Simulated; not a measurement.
# In2Cs2Br4Ge, PBE: a self-consistent calculation at fixed positions

Program: an electronic-structure code (development build), plane waves with its own PAW datasets. The cell is a crystal's, with a point defect. It was generated, and needn't be a real material.

## Input

Lengths are in Å, energies in eV and positions fractional. Keys for the starting density, mixing and convergence are left out.

```yaml
crystal:
  lattice:
    - [4.150399, -1.08711, -5.323935]
    - [1.843341, 5.097734, -0.340378]
    - [5.425904, -4.109524, 4.966321]
  atoms:
    - { symbol: In, position: [0.006713, 0.018778, 0.499211] }
    - { symbol: In, position: [0.498966, 0.510973, 0.996026] }
    - { symbol: Cs, position: [0.002147, 0.013464, 0.024176] }
    - { symbol: Cs, position: [0.491236, 0.47851, 0.493633] }
    - { symbol: Br, position: [0.012718, 0.588938, 0.287415] }
    - { symbol: Br, position: [0.485393, 0.075013, 0.794277] }
    - { symbol: Br, position: [0.000697, 0.434907, 0.715978] }
    - { symbol: Br, position: [0.483671, 0.944032, 0.212947] }
    - { symbol: Ge, position: [0.729811, 0.081703, 0.682607] }
kpoints:
  mp_grid: { grid: [3, 4, 3], shift: [0.5, 0.5, 0.0] }
magnetization:
  spin_polarized: false
scf:
  occupations: { method: fermi_dirac }
  lower_state_search: "off"
hamiltonian:
  pseudopotentials: { kind: paw }
  xc: pbe
basis:
  ecutwfc: 420
```

## Result

- Free energy: -37964.0585 eV per cell, -4218.2287 eV per atom (its zero depends on the PAW datasets)
- Energy extrapolated to zero smearing: -37963.9545 eV per cell
- Valence electrons: 86
- k-points at the start of the run: 18
- Spin: not polarised

Electrons near each atom are the smooth valence density's integral over a sphere (radii in Å: In 1.40, Cs 1.40, Br 1.40, Ge 1.40). The spheres may overlap, only waves up to 11 Å⁻¹ are summed, and the values aren't ionic charges.

| Atom | Electrons |
|---|---|
| In 1 | 11.66 |
| In 2 | 11.50 |
| Cs 3 | 6.70 |
| Cs 4 | 6.71 |
| Br 5 | 6.15 |
| Br 6 | 6.69 |
| Br 7 | 6.15 |
| Br 8 | 6.16 |
| Ge 9 | 13.69 |

Long-wave Fourier components of the smooth valence density, as its integral over the cell times exp(-iG·r), in electrons:

| h k l | d, Å | Re | Im |
|---|---|---|---|
| 0 0 1 | 8.091 | -5.21 | 10.6 |
| 1 0 0 | 6.794 | -1.35 | 10.1 |
| 1 0 1 | 5.310 | -25.0 | -6.62 |
| 0 1 0 | 5.187 | 10.8 | -7.53 |
| 1 0 -1 | 5.102 | -1.98 | -2.35 |
| 0 1 -1 | 5.053 | -22.9 | -3.52 |
| 1 1 0 | 4.367 | 17.3 | 9.56 |
| 1 1 -1 | 4.229 | 6.75 | -7.87 |
| 0 0 2 | 4.046 | 5.06 | -8.36 |
| 1 -1 0 | 3.916 | 5.57 | 8.79 |
| 0 1 1 | 3.901 | 2.09 | 11.1 |
| 1 -1 1 | 3.900 | -5.96 | -9.32 |
| 0 1 -2 | 3.735 | -2.31 | 10.8 |
| 1 1 1 | 3.546 | -10.2 | -1.80 |

This state isn't known to be the ground state.
